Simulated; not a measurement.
# Cs2Co2Br6, a composed functional: a self-consistent calculation at fixed positions

Program: an electronic-structure code (development build), plane waves with its own PAW datasets. The cell is a known structure type with other elements put in, at an estimated volume. It was generated, and needn't be a real material.

## Input

Lengths are in Å, energies in eV and positions fractional. Keys for the starting density, mixing and convergence are left out.

```yaml
crystal:
  lattice:
    - [7.534835, 0.0, 0.0]
    - [-3.767418, 6.525361, 0.0]
    - [0.0, 0.0, 6.288797]
  atoms:
    - { symbol: Cs, position: [0.3333, 0.6667, 0.75] }
    - { symbol: Cs, position: [0.6666, 0.3333, 0.25] }
    - { symbol: Co, position: [0.0, 0.0, 0.0] }
    - { symbol: Co, position: [0.0, 0.0, 0.5] }
    - { symbol: Br, position: [0.15752, 0.31504, 0.25] }
    - { symbol: Br, position: [0.84248, 0.15752, 0.75] }
    - { symbol: Br, position: [0.68496, 0.84248, 0.25] }
    - { symbol: Br, position: [0.84248, 0.68496, 0.75] }
    - { symbol: Br, position: [0.15752, 0.84248, 0.25] }
    - { symbol: Br, position: [0.31504, 0.15752, 0.75] }
kpoints:
  mp_grid: { grid: [3, 3, 3], shift: [0.0, 0.0, 0.5] }
magnetization:
  spin_polarized: false
scf:
  occupations: { method: fermi_dirac, width: 0.0233 }
  lower_state_search: "off"
hamiltonian:
  pseudopotentials: { kind: paw }
  xc: { exchange: rpbe, correlation: pbe }
basis:
  ecutwfc: 420
```

## Result

- Free energy: -38367.4304 eV per cell, -3836.7430 eV per atom (its zero depends on the PAW datasets)
- Energy extrapolated to zero smearing: -38367.4061 eV per cell
- Valence electrons: 94
- k-points at the start of the run: 8
- Spin: not polarised

Electrons near each atom are the smooth valence density's integral over a sphere (radii in Å: Cs 1.40, Co 1.39, Br 1.40). The spheres may overlap, only waves up to 11 Å⁻¹ are summed, and the values aren't ionic charges.

| Atom | Electrons |
|---|---|
| Cs 1 | 6.70 |
| Cs 2 | 6.70 |
| Co 3 | 16.26 |
| Co 4 | 16.26 |
| Br 5 | 6.11 |
| Br 6 | 6.11 |
| Br 7 | 6.11 |
| Br 8 | 6.11 |
| Br 9 | 6.11 |
| Br 10 | 6.11 |

Long-wave Fourier components of the smooth valence density, as its integral over the cell times exp(-iG·r), in electrons:

| h k l | d, Å | Re | Im |
|---|---|---|---|
| 0 1 0 | 6.525 | 32.8 | 0.00 |
| 1 0 0 | 6.525 | 32.8 | 0.00 |
| 1 -1 0 | 6.525 | 32.8 | 0.00 |
| 0 1 1 | 4.528 | -2.01 | 0.00 |
| 0 1 -1 | 4.528 | 2.01 | 0.00 |
| 1 0 1 | 4.528 | 2.01 | 0.00 |
| 1 0 -1 | 4.528 | -2.01 | 0.00 |
| 1 -1 1 | 4.528 | -2.01 | 0.00 |
| 1 -1 -1 | 4.528 | 2.01 | 0.00 |
| 1 1 0 | 3.767 | 28.3 | 0.00 |
| 1 -2 0 | 3.767 | 28.3 | 0.00 |
| 2 -1 0 | 3.767 | 28.3 | 0.01 |
| 0 2 0 | 3.263 | 12.8 | 0.00 |
| 2 0 0 | 3.263 | 12.8 | 0.00 |

This state isn't known to be the ground state.
